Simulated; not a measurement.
# Sb4Ag2Ce2, PBE: a self-consistent calculation at fixed positions

Program: an electronic-structure code (development build), plane waves with its own PAW datasets. The cell is strained, with displaced atoms. It was generated, and needn't be a real material.

## Input

Lengths are in Å, energies in eV and positions fractional. Keys for the starting density, mixing and convergence are left out.

```yaml
crystal:
  lattice:
    - [4.348612, 0.115677, -0.080678]
    - [0.115677, 4.387598, 0.008621]
    - [-0.198214, 0.021181, 10.96111]
  atoms:
    - { symbol: Sb, position: [0.753316, 0.290183, 0.989586] }
    - { symbol: Sb, position: [0.204535, 0.786945, 0.053495] }
    - { symbol: Ag, position: [0.861083, 0.359851, 0.49494] }
    - { symbol: Ag, position: [0.309588, 0.75494, 0.486706] }
    - { symbol: Sb, position: [0.230231, 0.180255, 0.705813] }
    - { symbol: Sb, position: [0.792499, 0.721588, 0.30197] }
    - { symbol: Ce, position: [0.288272, 0.31727, 0.220036] }
    - { symbol: Ce, position: [0.74606, 0.792224, 0.751861] }
kpoints:
  mp_grid: { grid: [4, 4, 2], shift: [0.0, 0.5, 0.0] }
magnetization:
  spin_polarized: true
scf:
  occupations: { method: methfessel_paxton, width: 0.0142 }
hamiltonian:
  pseudopotentials: { kind: paw }
  xc: pbe
basis:
  ecutwfc: 420
```

## Result

- Free energy: -54272.3697 eV per cell, -6784.0462 eV per atom (its zero depends on the PAW datasets)
- Energy extrapolated to zero smearing: -54272.3697 eV per cell
- Valence electrons: 122
- k-points at the start of the run: 16
- Spin: collinear
- Total spin moment of the cell: about 1.5 μB

Electrons near each atom are the smooth valence density's integral over a sphere (radii in Å: Sb 1.40, Ag 1.40, Ce 1.40). The spheres may overlap, only waves up to 11 Å⁻¹ are summed, and the values aren't ionic charges. The spin moments are the program's own, from other spheres that don't overlap.

| Atom | Electrons | Spin moment, μB |
|---|---|---|
| Sb 1 | 13.09 | 0.01 |
| Sb 2 | 13.23 | 0.00 |
| Ag 3 | 18.09 | 0.00 |
| Ag 4 | 18.02 | 0.01 |
| Sb 5 | 13.30 | -0.01 |
| Sb 6 | 13.27 | -0.01 |
| Ce 7 | 9.52 | 0.47 |
| Ce 8 | 9.41 | 0.79 |

Long-wave Fourier components of the smooth valence density, as its integral over the cell times exp(-iG·r), in electrons:

| h k l | d, Å | Re | Im |
|---|---|---|---|
| 0 0 1 | 10.955 | -15.2 | -5.50 |
| 0 0 2 | 5.478 | 17.7 | -4.39 |
| 0 1 0 | 4.383 | -7.90 | 4.83 |
| 1 0 0 | 4.342 | 10.2 | -2.29 |
| 1 0 -1 | 4.088 | -4.80 | 2.68 |
| 0 1 1 | 4.077 | 19.8 | 4.50 |
| 0 1 -1 | 4.062 | -4.63 | -16.0 |
| 1 0 1 | 3.986 | -0.35 | 0.95 |
| 0 0 3 | 3.652 | 0.12 | -13.8 |
| 1 0 -2 | 3.465 | 23.5 | 0.97 |
| 0 1 2 | 3.431 | -17.6 | -4.33 |
| 0 1 -2 | 3.413 | -3.45 | 4.84 |
| 1 0 2 | 3.343 | -14.1 | -0.05 |
| 1 1 0 | 3.170 | 6.84 | -19.9 |

This state isn't known to be the ground state. An open f shell has many self-consistent states, and a run often ends in a higher one.
